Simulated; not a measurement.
# NdTl, PBE: a self-consistent calculation at fixed positions

Program: an electronic-structure code (development build), plane waves with its own PAW datasets. The cell is a known structure type with other elements put in, then strained and with its atoms displaced. It was generated, and needn't be a real material.

## Input

Lengths are in Å, energies in eV and positions fractional. Keys for the starting density, mixing and convergence are left out.

```yaml
crystal:
  lattice:
    - [4.016934, -0.007631, 0.003984]
    - [-0.007631, 4.014663, 0.019191]
    - [0.003984, 0.019191, 4.018071]
  atoms:
    - { symbol: Nd, position: [0.954908, 0.050728, 0.034702] }
    - { symbol: Tl, position: [0.440956, 0.499929, 0.42473] }
kpoints:
  mp_grid: { grid: [5, 5, 5], shift: [0.5, 0.0, 0.5] }
magnetization:
  spin_polarized: false
scf:
  occupations: { method: fermi_dirac }
  lower_state_search: "off"
hamiltonian:
  pseudopotentials: { kind: paw }
  xc: pbe
basis:
  ecutwfc: 420
```

## Result

- Free energy: -18773.9812 eV per cell, -9386.9906 eV per atom (its zero depends on the PAW datasets)
- Energy extrapolated to zero smearing: -18773.6530 eV per cell
- Valence electrons: 27
- k-points at the start of the run: 63
- Spin: not polarised

Electrons near each atom are the smooth valence density's integral over a sphere (radii in Å: Nd 1.40, Tl 1.40). The spheres may overlap, only waves up to 11 Å⁻¹ are summed, and the values aren't ionic charges.

| Atom | Electrons |
|---|---|
| Nd 1 | 11.49 |
| Tl 2 | 11.36 |

Long-wave Fourier components of the smooth valence density, as its integral over the cell times exp(-iG·r), in electrons:

| h k l | d, Å | Re | Im |
|---|---|---|---|
| 0 0 1 | 4.018 | 0.56 | -6.03 |
| 1 0 0 | 4.017 | 0.06 | -0.81 |
| 0 1 0 | 4.014 | -0.65 | -2.77 |
| 0 1 1 | 2.854 | 11.0 | -0.17 |
| 1 -1 0 | 2.845 | 11.0 | 5.80 |
| 1 0 1 | 2.844 | 10.4 | 5.22 |
| 1 0 -1 | 2.838 | 11.7 | 2.27 |
| 1 1 0 | 2.834 | 12.0 | 2.12 |
| 0 1 -1 | 2.826 | 11.7 | -3.53 |
| 1 -1 -1 | 2.328 | -1.72 | 3.83 |
| 1 1 1 | 2.325 | 1.20 | -4.77 |
| 1 -1 1 | 2.316 | 0.97 | -1.91 |
| 1 1 -1 | 2.307 | -0.37 | 1.30 |
| 0 0 2 | 2.009 | 5.16 | 1.67 |

This state isn't known to be the ground state.
